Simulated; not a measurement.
# F6PdZn, PBE: a self-consistent calculation at fixed positions

Program: an electronic-structure code (development build), plane waves with its own PAW datasets. The cell is strained, with displaced atoms. It was generated, and needn't be a real material.

## Input

Lengths are in Å, energies in eV and positions fractional. Keys for the starting density, mixing and convergence are left out.

```yaml
crystal:
  lattice:
    - [2.474584, 4.387465, -0.046372]
    - [-2.580051, 4.448356, -0.019271]
    - [0.010172, -2.980212, 4.638929]
  atoms:
    - { symbol: F, position: [0.199612, 0.65966, 0.769045] }
    - { symbol: F, position: [0.917144, 0.228429, 0.761536] }
    - { symbol: F, position: [0.633459, 0.858657, 0.747409] }
    - { symbol: F, position: [0.737301, 0.35307, 0.199894] }
    - { symbol: F, position: [0.081002, 0.761536, 0.214666] }
    - { symbol: F, position: [0.378751, 0.09519, 0.229863] }
    - { symbol: Pd, position: [0.995471, 0.952708, 0.970484] }
    - { symbol: Zn, position: [0.50443, 0.496085, 0.477505] }
kpoints:
  mp_grid: { grid: [5, 4, 4], shift: [0.5, 0.0, 0.5] }
magnetization:
  spin_polarized: false
scf:
  occupations: { method: fermi_dirac, width: 0.0376 }
  lower_state_search: "off"
hamiltonian:
  pseudopotentials: { kind: paw }
  xc: pbe
basis:
  ecutwfc: 420
```

## Result

- Free energy: -15135.8647 eV per cell, -1891.9831 eV per atom (its zero depends on the PAW datasets)
- Energy extrapolated to zero smearing: -15135.8647 eV per cell
- Valence electrons: 72
- k-points at the start of the run: 40
- Spin: not polarised

Electrons near each atom are the smooth valence density's integral over a sphere (radii in Å: F 0.96, Pd 1.40, Zn 1.40). The spheres may overlap, only waves up to 11 Å⁻¹ are summed, and the values aren't ionic charges.

| Atom | Electrons |
|---|---|
| F 1 | 7.04 |
| F 2 | 6.66 |
| F 3 | 6.78 |
| F 4 | 6.72 |
| F 5 | 6.76 |
| F 6 | 6.66 |
| Pd 7 | 19.35 |
| Zn 8 | 11.22 |

Long-wave Fourier components of the smooth valence density, as its integral over the cell times exp(-iG·r), in electrons:

| h k l | d, Å | Re | Im |
|---|---|---|---|
| 0 0 1 | 4.617 | 9.64 | 1.61 |
| 1 1 -1 | 4.226 | 5.31 | 4.23 |
| 0 1 0 | 4.224 | 6.88 | 5.29 |
| 1 0 0 | 4.123 | 7.72 | 1.41 |
| 0 1 -1 | 3.730 | 26.9 | 0.37 |
| 1 0 -1 | 3.707 | 25.8 | -6.12 |
| 1 1 0 | 3.698 | 25.2 | 4.41 |
| 1 1 -2 | 2.745 | 16.2 | -2.03 |
| 0 1 1 | 2.731 | 11.3 | 5.32 |
| 1 0 1 | 2.685 | 16.3 | 5.49 |
| 1 2 -1 | 2.571 | 2.68 | 2.13 |
| 1 -1 0 | 2.527 | 4.46 | -4.90 |
| 2 1 -1 | 2.518 | 2.74 | -0.80 |
| 1 0 -2 | 2.353 | -2.59 | -1.17 |

This state isn't known to be the ground state.
